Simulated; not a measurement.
# Pr2InHgSi4, PBE: a self-consistent calculation at fixed positions

Program: an electronic-structure code (development build), plane waves with its own PAW datasets. The cell is a crystal's, with a point defect. It was generated, and needn't be a real material.

## Input

Lengths are in Å, energies in eV and positions fractional. Keys for the starting density, mixing and convergence are left out.

```yaml
crystal:
  lattice:
    - [4.376909, 0.090584, -0.020761]
    - [2.000353, -8.7626, -0.040233]
    - [0.02032, -0.014071, -4.185507]
  atoms:
    - { symbol: Pr, position: [0.107754, 0.78951, 0.761823] }
    - { symbol: Pr, position: [0.897245, 0.200959, 0.224729] }
    - { symbol: In, position: [0.755758, 0.535369, 0.737033] }
    - { symbol: Hg, position: [0.225325, 0.504779, 0.243601] }
    - { symbol: Si, position: [0.404314, 0.079264, 0.780888] }
    - { symbol: Si, position: [0.517354, 0.94109, 0.238159] }
    - { symbol: Si, position: [0.294406, 0.363115, 0.733606] }
    - { symbol: Si, position: [0.677408, 0.633567, 0.285277] }
kpoints:
  mp_grid: { grid: [4, 2, 4], shift: [0.5, 0.5, 0.0] }
magnetization:
  spin_polarized: false
scf:
  occupations: { method: fermi_dirac }
  lower_state_search: "off"
hamiltonian:
  pseudopotentials: { kind: paw }
  xc: pbe
basis:
  ecutwfc: 420
```

## Result

- Free energy: -35820.9599 eV per cell, -4477.6200 eV per atom (its zero depends on the PAW datasets)
- Energy extrapolated to zero smearing: -35820.5335 eV per cell
- Valence electrons: 75
- k-points at the start of the run: 16
- Spin: not polarised

Electrons near each atom are the smooth valence density's integral over a sphere (radii in Å: Pr 1.40, In 1.40, Hg 1.40, Si 1.40). The spheres may overlap, only waves up to 11 Å⁻¹ are summed, and the values aren't ionic charges.

| Atom | Electrons |
|---|---|
| Pr 1 | 10.46 |
| Pr 2 | 10.43 |
| In 3 | 12.17 |
| Hg 4 | 19.12 |
| Si 5 | 3.43 |
| Si 6 | 3.35 |
| Si 7 | 3.64 |
| Si 8 | 4.09 |

Long-wave Fourier components of the smooth valence density, as its integral over the cell times exp(-iG·r), in electrons:

| h k l | d, Å | Re | Im |
|---|---|---|---|
| 0 1 0 | 8.802 | -22.4 | 2.96 |
| 0 2 0 | 4.401 | 12.6 | -6.45 |
| 1 0 0 | 4.287 | 10.3 | -7.09 |
| 1 1 0 | 4.204 | 2.66 | 5.28 |
| 0 0 1 | 4.185 | 1.66 | -5.82 |
| 0 1 1 | 3.790 | -9.90 | 4.31 |
| 0 1 -1 | 3.769 | 12.9 | -6.36 |
| 1 -1 0 | 3.580 | -5.29 | 5.16 |
| 1 2 0 | 3.438 | 0.96 | -6.43 |
| 0 2 1 | 3.044 | -4.91 | -6.52 |
| 0 2 -1 | 3.022 | 2.97 | 6.32 |
| 1 0 1 | 3.007 | -9.41 | -2.43 |
| 1 0 -1 | 2.983 | 11.3 | 0.23 |
| 1 1 1 | 2.982 | 12.1 | 0.30 |

This state isn't known to be the ground state.
